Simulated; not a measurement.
# Ge4N4O2, PBE: a self-consistent calculation at fixed positions

Program: an electronic-structure code (development build), plane waves with its own PAW datasets. The cell is a slab in vacuum. It was generated, and needn't be a real material.

## Input

Lengths are in Å, energies in eV and positions fractional. Keys for the starting density, mixing and convergence are left out.

```yaml
crystal:
  lattice:
    - [5.438062, 0.0, 0.0]
    - [2.319678, -7.16115, 0.0]
    - [0.0, 0.0, 12.880981]
  atoms:
    - { symbol: Ge, position: [0.358844, 0.714158, 0.030001] }
    - { symbol: Ge, position: [0.827417, 0.436862, 0.156224] }
    - { symbol: Ge, position: [0.168744, 0.042759, 0.215704] }
    - { symbol: Ge, position: [0.254649, 0.607422, 0.254268] }
    - { symbol: "N", position: [0.456434, 0.578896, 0.134514] }
    - { symbol: "N", position: [0.852417, 0.252821, 0.237021] }
    - { symbol: "N", position: [0.948361, 0.367718, 0.021148] }
    - { symbol: "N", position: [0.12467, 0.964468, 0.074444] }
    - { symbol: O, position: [0.420801, 0.130606, 0.197611] }
    - { symbol: O, position: [0.92416, 0.638512, 0.204] }
kpoints:
  mp_grid: { grid: [4, 3, 1], shift: [0.0, 0.0, 0.0] }
magnetization:
  spin_polarized: false
scf:
  occupations: { method: fermi_dirac }
  lower_state_search: "off"
hamiltonian:
  pseudopotentials: { kind: paw }
  xc: pbe
basis:
  ecutwfc: 420
```

## Result

- Free energy: -19836.0965 eV per cell, -1983.6096 eV per atom (its zero depends on the PAW datasets)
- Energy extrapolated to zero smearing: -19835.8750 eV per cell
- Valence electrons: 88
- k-points at the start of the run: 7
- Spin: not polarised

Electrons near each atom are the smooth valence density's integral over a sphere (radii in Å: Ge 1.40, N 1.02, O 0.95). The spheres may overlap, only waves up to 11 Å⁻¹ are summed, and the values aren't ionic charges.

| Atom | Electrons |
|---|---|
| Ge 1 | 13.46 |
| Ge 2 | 14.27 |
| Ge 3 | 13.73 |
| Ge 4 | 13.20 |
| N 5 | 5.14 |
| N 6 | 4.82 |
| N 7 | 4.38 |
| N 8 | 4.52 |
| O 9 | 5.53 |
| O 10 | 5.66 |

Long-wave Fourier components of the smooth valence density, as the integral over the cell of the density times exp(-iG·r), in electrons:

| h k l | d, Å | Re | Im |
|---|---|---|---|
| 0 0 1 | 12.881 | 40.0 | -63.4 |
| 0 1 0 | 7.161 | -14.7 | 7.12 |
| 0 0 2 | 6.441 | -24.2 | -37.6 |
| 0 1 1 | 6.259 | -7.63 | 16.0 |
| 0 1 -1 | 6.259 | -7.79 | -2.60 |
| 1 0 0 | 5.173 | 9.14 | -20.2 |
| 1 1 0 | 4.986 | 19.3 | -25.4 |
| 1 0 1 | 4.801 | -12.1 | -16.7 |
| 1 0 -1 | 4.801 | 14.3 | 2.68 |
| 0 1 2 | 4.789 | 0.41 | 15.3 |
| 0 1 -2 | 4.789 | 1.26 | 2.55 |
| 1 1 1 | 4.650 | -2.29 | -29.1 |
| 1 1 -1 | 4.650 | 25.2 | -10.0 |
| 0 0 3 | 4.294 | -15.7 | 14.2 |

This state isn't known to be the ground state.
